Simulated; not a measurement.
# Pt8Sn4, PBE: a self-consistent calculation at fixed positions

Program: an electronic-structure code (development build), plane waves with its own PAW datasets. The cell is disordered. It was generated, and needn't be a real material.

## Input

Lengths are in Å, energies in eV and positions fractional. Keys for the starting density, mixing and convergence are left out.

```yaml
crystal:
  lattice:
    - [5.897199, 0.249444, -0.036825]
    - [0.896624, 5.044877, 0.306743]
    - [0.088942, 0.568447, 7.614786]
  atoms:
    - { symbol: Pt, position: [0.238242, 0.128508, 0.845687] }
    - { symbol: Pt, position: [0.068526, 0.352801, 0.531908] }
    - { symbol: Pt, position: [0.692947, 0.115668, 0.856637] }
    - { symbol: Pt, position: [0.871738, 0.581715, 0.097084] }
    - { symbol: Pt, position: [0.702873, 0.776765, 0.496435] }
    - { symbol: Pt, position: [0.004957, 0.697862, 0.767978] }
    - { symbol: Pt, position: [0.284224, 0.339259, 0.225205] }
    - { symbol: Pt, position: [0.214743, 0.80537, 0.439594] }
    - { symbol: Sn, position: [0.468546, 0.634484, 0.785442] }
    - { symbol: Sn, position: [0.696743, 0.293578, 0.367674] }
    - { symbol: Sn, position: [0.447729, 0.845699, 0.139427] }
    - { symbol: Sn, position: [0.986687, 0.04589, 0.135432] }
kpoints:
  mp_grid: { grid: [3, 4, 3], shift: [0.0, 0.5, 0.0] }
magnetization:
  spin_polarized: false
scf:
  occupations: { method: fermi_dirac }
  lower_state_search: "off"
hamiltonian:
  pseudopotentials: { kind: paw }
  xc: pbe
basis:
  ecutwfc: 420
```

## Result

- Free energy: -124280.4960 eV per cell, -10356.7080 eV per atom (its zero depends on the PAW datasets)
- Energy extrapolated to zero smearing: -124280.3827 eV per cell
- Valence electrons: 200
- k-points at the start of the run: 18
- Spin: not polarised

Electrons near each atom are the smooth valence density's integral over a sphere (radii in Å: Pt 1.40, Sn 1.40). The spheres may overlap, only waves up to 11 Å⁻¹ are summed, and the values aren't ionic charges.

| Atom | Electrons |
|---|---|
| Pt 1 | 17.05 |
| Pt 2 | 17.06 |
| Pt 3 | 16.95 |
| Pt 4 | 17.17 |
| Pt 5 | 17.00 |
| Pt 6 | 17.04 |
| Pt 7 | 17.10 |
| Pt 8 | 16.98 |
| Sn 9 | 12.30 |
| Sn 10 | 12.46 |
| Sn 11 | 12.52 |
| Sn 12 | 12.62 |

Long-wave Fourier components of the smooth valence density, as its integral over the cell times exp(-iG·r), in electrons:

| h k l | d, Å | Re | Im |
|---|---|---|---|
| 0 0 1 | 7.565 | 0.15 | -2.12 |
| 1 0 0 | 5.762 | 16.9 | -6.21 |
| 0 1 0 | 4.966 | 0.94 | 8.48 |
| 1 0 -1 | 4.632 | -1.80 | 0.61 |
| 1 0 1 | 4.538 | -6.50 | 4.89 |
| 0 1 1 | 4.438 | 4.01 | -3.44 |
| 1 1 0 | 4.243 | -17.8 | -6.12 |
| 0 1 -1 | 3.914 | 19.8 | -14.4 |
| 1 1 1 | 3.871 | -11.3 | -0.30 |
| 0 0 2 | 3.783 | -6.41 | 10.7 |
| 1 1 -1 | 3.551 | 6.50 | 4.38 |
| 1 -1 0 | 3.414 | -0.96 | 0.84 |
| 1 -1 -1 | 3.244 | 4.27 | -8.55 |
| 0 1 2 | 3.228 | 16.6 | 24.2 |

This state isn't known to be the ground state.
